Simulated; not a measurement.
# AgAlS2, PBEsol: a self-consistent calculation at fixed positions

Program: an electronic-structure code (development build), plane waves with its own PAW datasets. The cell matches entry 7209296 of the Crystallography Open Database, at 0.992 times its volume per atom. It carries a charge of +1 e.

## Input

Lengths are in Å, energies in eV and positions fractional. Keys for the starting density, mixing and convergence are left out.

```yaml
crystal:
  lattice:
    - [3.49050033, 0.0, 0.0]
    - [-1.74525016, 3.02286304, 0.0]
    - [0.0, 0.0, 6.82143492]
  atoms:
    - { symbol: Ag, position: [0.3333, 0.6667, 0.545], spin: 0.25 }
    - { symbol: Al, position: [0.0, 0.0, 0.0], spin: 0.25 }
    - { symbol: S, position: [0.3333, 0.6667, 0.186], spin: 0.25 }
    - { symbol: S, position: [0.6667, 0.3333, 0.814], spin: 0.25 }
kpoints:
  mp_grid: { grid: [6, 6, 3], shift: [0.0, 0.0, 0.0] }
magnetization:
  spin_polarized: true
scf:
  occupations: { method: fermi_dirac, width: 0.081 }
hamiltonian:
  pseudopotentials: { kind: paw }
  xc: pbesol
basis:
  ecutwfc: 420
total_charge: 1.0
```

## Result

- Free energy: -9827.4497 eV per cell, -2456.8624 eV per atom (its zero depends on the PAW datasets)
- Energy extrapolated to zero smearing: -9827.4117 eV per cell
- Valence electrons: 33
- k-points at the start of the run: 34
- Spin: collinear, with every site's spin moment under 0.01 μB

Electrons near each atom are the smooth valence density's integral over a sphere (radii in Å: Ag 1.40, Al 1.40, S 1.32). The spheres may overlap, only waves up to 11 Å⁻¹ are summed, and the values aren't ionic charges.

| Atom | Electrons |
|---|---|
| Ag 1 | 17.77 |
| Al 2 | 2.34 |
| S 3 | 5.25 |
| S 4 | 5.29 |

Long-wave Fourier components of the smooth valence density, as the integral over the cell of the density times exp(-iG·r), in electrons:

| h k l | d, Å | Re | Im |
|---|---|---|---|
| 0 0 1 | 6.821 | -10.5 | 4.80 |
| 0 0 2 | 3.411 | 7.97 | -7.32 |
| 0 1 0 | 3.023 | -8.45 | 10.9 |
| 1 0 0 | 3.023 | -8.45 | -10.9 |
| 1 -1 0 | 3.023 | -8.46 | 10.9 |
| 0 1 1 | 2.764 | 5.71 | -11.5 |
| 0 1 -1 | 2.764 | 4.44 | -8.16 |
| 1 0 1 | 2.764 | 4.44 | 8.16 |
| 1 0 -1 | 2.764 | 5.71 | 11.5 |
| 1 -1 1 | 2.764 | 5.72 | -11.5 |
| 1 -1 -1 | 2.764 | 4.44 | -8.16 |
| 0 0 3 | 2.274 | -8.99 | 7.33 |
| 0 1 2 | 2.262 | 2.91 | 9.75 |
| 0 1 -2 | 2.262 | -9.49 | 4.54 |

This state isn't known to be the ground state.
